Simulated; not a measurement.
# Sn4Sr2Cu2, PBEsol: a self-consistent calculation at fixed positions

Program: an electronic-structure code (development build), plane waves with its own PAW datasets. The cell is strained, with displaced atoms. It was generated, and needn't be a real material.

## Input

Lengths are in Å, energies in eV and positions fractional. Keys for the starting density, mixing and convergence are left out.

```yaml
crystal:
  lattice:
    - [4.620984, 0.059375, 0.112448]
    - [2.183493, -9.583823, 0.115153]
    - [-0.111218, 0.027249, -4.543241]
  atoms:
    - { symbol: Sn, position: [0.008836, 0.924565, 0.757061] }
    - { symbol: Sn, position: [0.966103, 0.071333, 0.256395] }
    - { symbol: Sr, position: [0.348285, 0.242687, 0.745757] }
    - { symbol: Sr, position: [0.624268, 0.784308, 0.243143] }
    - { symbol: Sn, position: [0.764343, 0.492592, 0.737012] }
    - { symbol: Sn, position: [0.255007, 0.506782, 0.240457] }
    - { symbol: Cu, position: [0.186182, 0.658331, 0.767789] }
    - { symbol: Cu, position: [0.780748, 0.359265, 0.237413] }
kpoints:
  mp_grid: { grid: [4, 2, 4], shift: [0.5, 0.0, 0.0] }
magnetization:
  spin_polarized: false
scf:
  occupations: { method: fermi_dirac }
  lower_state_search: "off"
hamiltonian:
  pseudopotentials: { kind: paw }
  xc: pbesol
basis:
  ecutwfc: 420
```

## Result

- Free energy: -43964.1484 eV per cell, -5495.5185 eV per atom (its zero depends on the PAW datasets)
- Energy extrapolated to zero smearing: -43964.0888 eV per cell
- Valence electrons: 114
- k-points at the start of the run: 16
- Spin: not polarised

Electrons near each atom are the smooth valence density's integral over a sphere (radii in Å: Sn 1.40, Sr 1.40, Cu 1.40). The spheres may overlap, only waves up to 11 Å⁻¹ are summed, and the values aren't ionic charges.

| Atom | Electrons |
|---|---|
| Sn 1 | 12.44 |
| Sn 2 | 12.38 |
| Sr 3 | 8.03 |
| Sr 4 | 8.02 |
| Sn 5 | 12.35 |
| Sn 6 | 12.36 |
| Cu 7 | 18.53 |
| Cu 8 | 18.59 |

Long-wave Fourier components of the smooth valence density, as its integral over the cell times exp(-iG·r), in electrons:

| h k l | d, Å | Re | Im |
|---|---|---|---|
| 0 1 0 | 9.611 | -22.1 | 1.26 |
| 0 2 0 | 4.805 | 11.7 | 3.86 |
| 0 0 1 | 4.539 | 3.13 | -0.07 |
| 1 0 0 | 4.515 | 22.9 | 1.90 |
| 1 1 0 | 4.461 | 29.2 | 2.79 |
| 0 1 -1 | 4.125 | 20.6 | 1.10 |
| 0 1 1 | 4.084 | -23.6 | 1.74 |
| 1 -1 0 | 3.793 | -7.43 | -2.29 |
| 1 2 0 | 3.699 | -14.6 | 1.28 |
| 0 2 -1 | 3.321 | -16.7 | 4.23 |
| 0 2 1 | 3.278 | 14.3 | -3.77 |
| 1 0 -1 | 3.276 | -20.4 | -6.35 |
| 1 1 -1 | 3.265 | 19.3 | 4.53 |
| 0 3 0 | 3.204 | 10.7 | -3.75 |

This state isn't known to be the ground state.
